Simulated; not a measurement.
# O8Mo2Hg2, r2SCAN: a self-consistent calculation at fixed positions

Program: an electronic-structure code (development build), plane waves with its own PAW datasets. The cell matches entry 2107005 of the Crystallography Open Database, at 1.007 times its volume per atom.

## Input

Lengths are in Å, energies in eV and positions fractional. Keys for the starting density, mixing and convergence are left out.

```yaml
crystal:
  lattice:
    - [0.0, 6.068851, 0.0]
    - [5.653904, -3.034425, 0.0]
    - [1.957688, 0.0, -4.78046]
  atoms:
    - { symbol: O, position: [0.1888, 0.1964, 0.968] }
    - { symbol: O, position: [0.9924, 0.8036, 0.532] }
    - { symbol: O, position: [0.8112, 0.8036, 0.032] }
    - { symbol: O, position: [0.0076, 0.1964, 0.468] }
    - { symbol: O, position: [0.4782, 0.2282, 0.5312] }
    - { symbol: O, position: [0.25, 0.7718, 0.9688] }
    - { symbol: O, position: [0.5218, 0.7718, 0.4688] }
    - { symbol: O, position: [0.75, 0.2282, 0.0312] }
    - { symbol: Mo, position: [0.18801, 0.0, 0.75] }
    - { symbol: Mo, position: [0.81199, 0.0, 0.25] }
    - { symbol: Hg, position: [0.5, 0.5, 0.0] }
    - { symbol: Hg, position: [0.0, 0.5, 0.5] }
kpoints:
  mp_grid: { grid: [4, 4, 4], shift: [0.0, 0.0, 0.5] }
magnetization:
  spin_polarized: false
scf:
  occupations: { method: fermi_dirac, width: 0.0126 }
  lower_state_search: "off"
hamiltonian:
  pseudopotentials: { kind: paw }
  xc: r2scan
basis:
  ecutwfc: 500
```

## Result

- Free energy: -42137.6079 eV per cell, -3511.4673 eV per atom (its zero depends on the PAW datasets)
- Energy extrapolated to zero smearing: -42137.6079 eV per cell
- Valence electrons: 116
- k-points at the start of the run: 20
- Spin: not polarised

Electrons near each atom are the smooth valence density's integral over a sphere (radii in Å: O 0.95, Mo 1.40, Hg 1.40). The spheres may overlap, only waves up to 11 Å⁻¹ are summed, and the values aren't ionic charges.

| Atom | Electrons |
|---|---|
| O 1 | 5.77 |
| O 2 | 5.77 |
| O 3 | 5.77 |
| O 4 | 5.77 |
| O 5 | 5.73 |
| O 6 | 5.73 |
| O 7 | 5.73 |
| O 8 | 5.73 |
| Mo 9 | 13.98 |
| Mo 10 | 13.98 |
| Hg 11 | 18.59 |
| Hg 12 | 18.59 |

Long-wave Fourier components of the smooth valence density, as its integral over the cell times exp(-iG·r), in electrons:

| h k l | d, Å | Re | Im |
|---|---|---|---|
| 1 0 0 | 5.250 | 12.4 | 0.00 |
| 1 -1 0 | 5.250 | 12.4 | 0.00 |
| 0 1 0 | 5.232 | -1.37 | 0.00 |
| 1 0 1 | 3.926 | -4.76 | 0.00 |
| 1 -1 -1 | 3.926 | 4.76 | 0.00 |
| 1 0 -1 | 3.241 | -41.5 | 0.00 |
| 1 -1 1 | 3.241 | 41.5 | 0.00 |
| 1 -2 -1 | 3.048 | -39.3 | 0.00 |
| 1 1 1 | 3.048 | 39.3 | 0.00 |
| 2 -1 0 | 3.034 | -30.9 | 0.00 |
| 1 1 0 | 3.024 | 7.89 | 0.00 |
| 1 -2 0 | 3.024 | 7.89 | 0.00 |
| 2 0 0 | 2.625 | 14.8 | 0.00 |
| 2 -2 0 | 2.625 | 14.8 | 0.00 |

This state isn't known to be the ground state.
